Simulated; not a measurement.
# Cu2Ga2Se4, PBE0: a self-consistent calculation at fixed positions

Program: an electronic-structure code (development build), plane waves with its own PAW datasets. The cell matches entry 1563485 of the Crystallography Open Database, at 1.040 times its volume per atom.

## Input

Lengths are in Å, energies in eV and positions fractional. Keys for the starting density, mixing and convergence are left out.

```yaml
crystal:
  lattice:
    - [0.0, 5.692482, 0.0]
    - [5.692482, 0.0, 0.0]
    - [2.846241, 2.846241, -5.584997]
  atoms:
    - { symbol: Cu, position: [0.0, 0.0, 0.0] }
    - { symbol: Cu, position: [0.75, 0.25, 0.5] }
    - { symbol: Ga, position: [0.5, 0.5, 0.0] }
    - { symbol: Ga, position: [0.25, 0.75, 0.5] }
    - { symbol: Se, position: [0.375, 0.37562, 0.75] }
    - { symbol: Se, position: [0.62438, 0.125, 0.25] }
    - { symbol: Se, position: [0.875, 0.87438, 0.75] }
    - { symbol: Se, position: [0.12562, 0.625, 0.25] }
kpoints:
  mp_grid: { grid: [2, 2, 2], shift: [0, 0, 0] }
magnetization:
  spin_polarized: false
scf:
  occupations: { method: fermi_dirac }
hamiltonian:
  pseudopotentials: { kind: paw }
  xc: pbe0
basis:
  ecutwfc: 420
```

## Result

The hybrid ran on the mesh above. Its free energy and density were then corrected to a 4×4×3 mesh, by adding the change that a PBE run showed between the two meshes.

- Free energy: -42702.3347 eV per cell, -5337.7918 eV per atom (its zero depends on the PAW datasets)
- Valence electrons: 128
- k-points at the start of the run: 4
- Spin: not polarised

Electrons near each atom are the smooth valence density's integral over a sphere (radii in Å: Cu 1.40, Ga 1.40, Se 1.40). The spheres may overlap, only waves up to 11 Å⁻¹ are summed, and the values aren't ionic charges.

| Atom | Electrons |
|---|---|
| Cu 1 | 18.51 |
| Cu 2 | 18.51 |
| Ga 3 | 11.99 |
| Ga 4 | 11.99 |
| Se 5 | 15.13 |
| Se 6 | 15.13 |
| Se 7 | 15.13 |
| Se 8 | 15.13 |

Long-wave Fourier components of the smooth valence density, as its integral over the cell times exp(-iG·r), in electrons:

| h k l | d, Å | Re | Im |
|---|---|---|---|
| 0 1 0 | 5.072 | 6.02 | -6.02 |
| 0 1 1 | 5.072 | 6.02 | 6.02 |
| 1 0 0 | 5.072 | 6.02 | 6.02 |
| 1 0 1 | 5.072 | 6.02 | -6.02 |
| 1 1 0 | 3.265 | 49.1 | 45.9 |
| 1 1 2 | 3.265 | 49.1 | -45.9 |
| 1 -1 1 | 3.265 | 49.1 | 45.9 |
| 1 -1 -1 | 3.265 | 49.1 | -45.9 |
| 0 1 2 | 3.116 | 5.83 | -5.83 |
| 0 1 -1 | 3.116 | 5.83 | 5.83 |
| 1 0 2 | 3.116 | 5.83 | 5.83 |
| 1 0 -1 | 3.116 | 5.83 | -5.83 |
| 0 2 1 | 2.846 | 4.11 | 0.00 |
| 2 0 1 | 2.846 | 4.11 | 0.00 |

This state isn't known to be the ground state.
